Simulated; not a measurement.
# Ge2Cu4Se8Cd2, PBE: a self-consistent calculation at fixed positions

Program: an electronic-structure code (development build), plane waves with its own PAW datasets. The cell is a slab in vacuum. It was generated, and needn't be a real material.

## Input

Lengths are in Å, energies in eV and positions fractional. Keys for the starting density, mixing and convergence are left out.

```yaml
crystal:
  lattice:
    - [6.617054, 0.0, 0.0]
    - [2.295176, -5.127519, 0.0]
    - [0.0, 0.0, 27.12063096]
  atoms:
    - { symbol: Ge, position: [0.927972, 0.554087, 0.34438436] }
    - { symbol: Ge, position: [0.500636, 0.776415, 0.53172105] }
    - { symbol: Cu, position: [0.324177, 0.830804, 0.39102704] }
    - { symbol: Cu, position: [0.901355, 0.057309, 0.57639569] }
    - { symbol: Cu, position: [0.107721, 0.467309, 0.48865343] }
    - { symbol: Cu, position: [0.660601, 0.697106, 0.67139909] }
    - { symbol: Se, position: [0.381637, 0.599096, 0.46648344] }
    - { symbol: Se, position: [0.951996, 0.806276, 0.65292316] }
    - { symbol: Se, position: [0.040105, 0.259947, 0.40715074] }
    - { symbol: Se, position: [0.614354, 0.497186, 0.59899698] }
    - { symbol: Se, position: [0.613383, 0.931891, 0.36584269] }
    - { symbol: Se, position: [0.200708, 0.140329, 0.54950289] }
    - { symbol: Se, position: [0.225639, 0.625228, 0.32860092] }
    - { symbol: Se, position: [0.804141, 0.830718, 0.51423553] }
    - { symbol: Cd, position: [0.709052, 0.170852, 0.43983824] }
    - { symbol: Cd, position: [0.281776, 0.374707, 0.6235807] }
kpoints:
  mp_grid: { grid: [3, 4, 1], shift: [0.5, 0.0, 0.0] }
magnetization:
  spin_polarized: false
scf:
  occupations: { method: fermi_dirac }
hamiltonian:
  pseudopotentials: { kind: paw }
  xc: pbe
basis:
  ecutwfc: 420
efield:
  axis: 3
  dipole_correction: true
```

## Result

- Free energy: -95352.7867 eV per cell, -5959.5492 eV per atom (its zero depends on the PAW datasets)
- Energy extrapolated to zero smearing: -95352.7181 eV per cell
- Valence electrons: 272
- k-points at the start of the run: 7
- Spin: not polarised

Electrons near each atom are the smooth valence density's integral over a sphere (radii in Å: Ge 1.40, Cu 1.40, Se 1.40, Cd 1.40). The spheres may overlap, only waves up to 11 Å⁻¹ are summed, and the values aren't ionic charges.

| Atom | Electrons |
|---|---|
| Ge 1 | 13.16 |
| Ge 2 | 13.48 |
| Cu 3 | 18.77 |
| Cu 4 | 18.65 |
| Cu 5 | 18.72 |
| Cu 6 | 18.34 |
| Se 7 | 15.27 |
| Se 8 | 15.03 |
| Se 9 | 15.17 |
| Se 10 | 15.19 |
| Se 11 | 15.08 |
| Se 12 | 15.31 |
| Se 13 | 15.13 |
| Se 14 | 15.34 |
| Cd 15 | 18.78 |
| Cd 16 | 18.69 |

Long-wave Fourier components of the smooth valence density, as its integral over the cell times exp(-iG·r), in electrons:

| h k l | d, Å | Re | Im |
|---|---|---|---|
| 0 0 1 | 27.121 | -213 | 0.49 |
| 0 0 2 | 13.560 | 82.4 | -0.75 |
| 0 0 3 | 9.040 | 27.0 | 1.13 |
| 0 0 4 | 6.780 | -54.7 | -2.53 |
| 1 0 0 | 6.040 | 8.43 | -0.91 |
| 1 0 1 | 5.895 | -27.4 | 0.33 |
| 1 0 -1 | 5.895 | 14.7 | 5.16 |
| 1 0 2 | 5.517 | 22.9 | -6.73 |
| 1 0 -2 | 5.517 | -18.3 | -4.94 |
| 0 0 5 | 5.424 | 16.6 | 5.31 |
| 0 1 0 | 5.128 | -13.9 | 34.3 |
| 1 1 0 | 5.059 | -11.5 | 4.95 |
| 0 1 1 | 5.038 | 5.69 | -17.7 |
| 0 1 -1 | 5.038 | 5.18 | -13.4 |

This state isn't known to be the ground state.
